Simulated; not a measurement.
# S4Fe2K2, r2SCAN with spin-orbit coupling: a self-consistent calculation at fixed positions

Program: an electronic-structure code (development build), plane waves with its own PAW datasets. The cell is strained, with displaced atoms. It was generated, and needn't be a real material.

## Input

Lengths are in Å, energies in eV and positions fractional. Keys for the starting density, mixing and convergence are left out.

```yaml
crystal:
  lattice:
    - [3.614507, 5.753269, -0.013548]
    - [3.588448, -5.736982, -0.008608]
    - [2.127003, 0.006959, -5.061316]
  atoms:
    - { symbol: S, position: [0.311451, 0.080025, 0.911992] }
    - { symbol: S, position: [0.919674, 0.695173, 0.610161] }
    - { symbol: S, position: [0.694086, 0.91429, 0.100247] }
    - { symbol: S, position: [0.076848, 0.297583, 0.410553] }
    - { symbol: Fe, position: [0.000167, 0.009831, 0.729843], spin: 4, spin_axis: [0.38743, 0.00127, -0.9219] }
    - { symbol: Fe, position: [0.007797, 0.000485, 0.257751], spin: -4, spin_axis: [0.38743, 0.00127, -0.9219] }
    - { symbol: K, position: [0.35925, 0.643164, 0.742394] }
    - { symbol: K, position: [0.656434, 0.363169, 0.252682] }
kpoints:
  mp_grid: { grid: [3, 3, 4], shift: [0.5, 0.0, 0.0] }
magnetization:
  noncollinear: true
  spin_orbit: true
scf:
  occupations: { method: gaussian, width: 0.0237 }
hamiltonian:
  pseudopotentials: { kind: paw_fr }
  xc: r2scan
basis:
  ecutwfc: 500
```

## Result

- Free energy: -15683.3030 eV per cell, -1960.4129 eV per atom (its zero depends on the PAW datasets)
- Energy extrapolated to zero smearing: -15683.3030 eV per cell
- Valence electrons: 74
- k-points at the start of the run: 36
- Spin: spinor wavefunctions
- Total spin moment of the cell: about (0.0, 0.0, 0.0) μB

Electrons near each atom are the smooth valence density's integral over a sphere (radii in Å: S 1.32, Fe 1.40, K 1.40). The spheres may overlap, only waves up to 11 Å⁻¹ are summed, and the values aren't ionic charges. The spin moments are the program's own, under a smooth weight round each atom that overlaps its neighbours', so an atom can show some of a neighbour's spin and they needn't add up to the total.

| Atom | Electrons | Spin moment (x, y, z), μB |
|---|---|---|
| S 1 | 5.32 | -0.02, 0.00, 0.05 |
| S 2 | 5.39 | 0.01, 0.00, -0.02 |
| S 3 | 5.32 | 0.00, 0.00, 0.00 |
| S 4 | 5.49 | 0.02, 0.00, -0.06 |
| Fe 5 | 15.75 | 1.25, 0.00, -2.98 |
| Fe 6 | 15.66 | -1.26, 0.00, 3.00 |
| K 7 | 7.80 | 0.00, 0.00, 0.00 |
| K 8 | 7.80 | 0.00, 0.00, 0.00 |

Long-wave Fourier components of the smooth valence density, as its integral over the cell times exp(-iG·r), in electrons:

| h k l | d, Å | Re | Im |
|---|---|---|---|
| 1 0 0 | 5.753 | 24.9 | -0.12 |
| 1 -1 0 | 5.745 | 28.1 | 0.22 |
| 0 1 0 | 5.734 | 24.6 | -0.64 |
| 0 0 1 | 5.055 | -2.64 | 0.10 |
| 1 0 1 | 4.661 | 1.26 | -0.05 |
| 0 1 1 | 4.648 | -5.48 | -0.05 |
| 1 -1 1 | 3.797 | -6.95 | -0.61 |
| 1 -1 -1 | 3.793 | 2.48 | -0.80 |
| 1 1 1 | 3.460 | -3.70 | 0.14 |
| 2 -1 0 | 3.322 | 31.5 | -0.89 |
| 1 1 0 | 3.316 | 25.5 | -2.27 |
| 1 -2 0 | 3.311 | 31.1 | 0.88 |
| 1 0 -1 | 3.285 | -17.7 | 0.35 |
| 0 1 -1 | 3.283 | 13.4 | 0.49 |

This state isn't known to be the ground state.
